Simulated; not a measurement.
# Cu2F8Na4, PBEsol: a self-consistent calculation at fixed positions

Program: an electronic-structure code (development build), plane waves with its own PAW datasets. The cell is strained, with displaced atoms. It was generated, and needn't be a real material.

## Input

Lengths are in Å, energies in eV and positions fractional. Keys for the starting density, mixing and convergence are left out.

```yaml
crystal:
  lattice:
    - [3.196749, 0.064704, 0.045341]
    - [0.185577, 9.123743, 0.22617]
    - [-0.160756, 0.130504, 5.599636]
  atoms:
    - { symbol: Cu, position: [0.964955, 0.98484, 0.010752] }
    - { symbol: Cu, position: [0.032787, 0.510649, 0.511575] }
    - { symbol: F, position: [0.589147, 0.460482, 0.259127] }
    - { symbol: F, position: [0.449349, 0.935276, 0.247261] }
    - { symbol: F, position: [0.412244, 0.547007, 0.734139] }
    - { symbol: F, position: [0.553123, 0.055078, 0.78924] }
    - { symbol: Na, position: [0.492577, 0.183461, 0.399913] }
    - { symbol: Na, position: [0.465784, 0.671848, 0.073039] }
    - { symbol: Na, position: [0.392829, 0.808899, 0.56269] }
    - { symbol: Na, position: [0.473062, 0.325468, 0.90691] }
    - { symbol: F, position: [0.94727, 0.188571, 0.127422] }
    - { symbol: F, position: [0.018396, 0.669005, 0.391954] }
    - { symbol: F, position: [0.040024, 0.798466, 0.854116] }
    - { symbol: F, position: [0.04539, 0.307117, 0.626004] }
kpoints:
  mp_grid: { grid: [6, 2, 3], shift: [0.0, 0.5, 0.0] }
magnetization:
  spin_polarized: false
scf:
  occupations: { method: cold, width: 0.0119 }
  lower_state_search: "off"
hamiltonian:
  pseudopotentials: { kind: paw }
  xc: pbesol
basis:
  ecutwfc: 420
```

## Result

- Free energy: -25490.4815 eV per cell, -1820.7487 eV per atom (its zero depends on the PAW datasets)
- Energy extrapolated to zero smearing: -25490.4817 eV per cell
- Valence electrons: 130
- k-points at the start of the run: 18
- Spin: not polarised

Electrons near each atom are the smooth valence density's integral over a sphere (radii in Å: Cu 1.40, F 0.96, Na 1.40). The spheres may overlap, only waves up to 11 Å⁻¹ are summed, and the values aren't ionic charges.

| Atom | Electrons |
|---|---|
| Cu 1 | 18.86 |
| Cu 2 | 20.46 |
| F 3 | 6.68 |
| F 4 | 6.70 |
| F 5 | 6.75 |
| F 6 | 6.68 |
| Na 7 | 8.46 |
| Na 8 | 8.55 |
| Na 9 | 8.75 |
| Na 10 | 8.54 |
| F 11 | 6.71 |
| F 12 | 6.95 |
| F 13 | 6.73 |
| F 14 | 6.71 |

Long-wave Fourier components of the smooth valence density, as the integral over the cell of the density times exp(-iG·r), in electrons:

| h k l | d, Å | Re | Im |
|---|---|---|---|
| 0 1 0 | 9.110 | -2.94 | 3.43 |
| 0 0 1 | 5.596 | -0.39 | 0.18 |
| 0 1 1 | 4.874 | 31.3 | -4.42 |
| 0 1 -1 | 4.670 | 31.5 | 1.97 |
| 0 2 0 | 4.555 | 15.4 | -1.68 |
| 0 2 1 | 3.619 | -6.31 | 2.29 |
| 0 2 -1 | 3.453 | 9.40 | 5.61 |
| 1 0 0 | 3.195 | 4.80 | -8.70 |
| 1 1 0 | 3.055 | 8.60 | 10.0 |
| 0 3 0 | 3.037 | -1.32 | 8.65 |
| 1 -1 0 | 2.976 | -8.84 | 3.59 |
| 0 0 2 | 2.798 | 19.7 | 0.07 |
| 1 0 -1 | 2.794 | -9.69 | 7.94 |
| 1 0 1 | 2.756 | 4.24 | 12.3 |

This state isn't known to be the ground state.
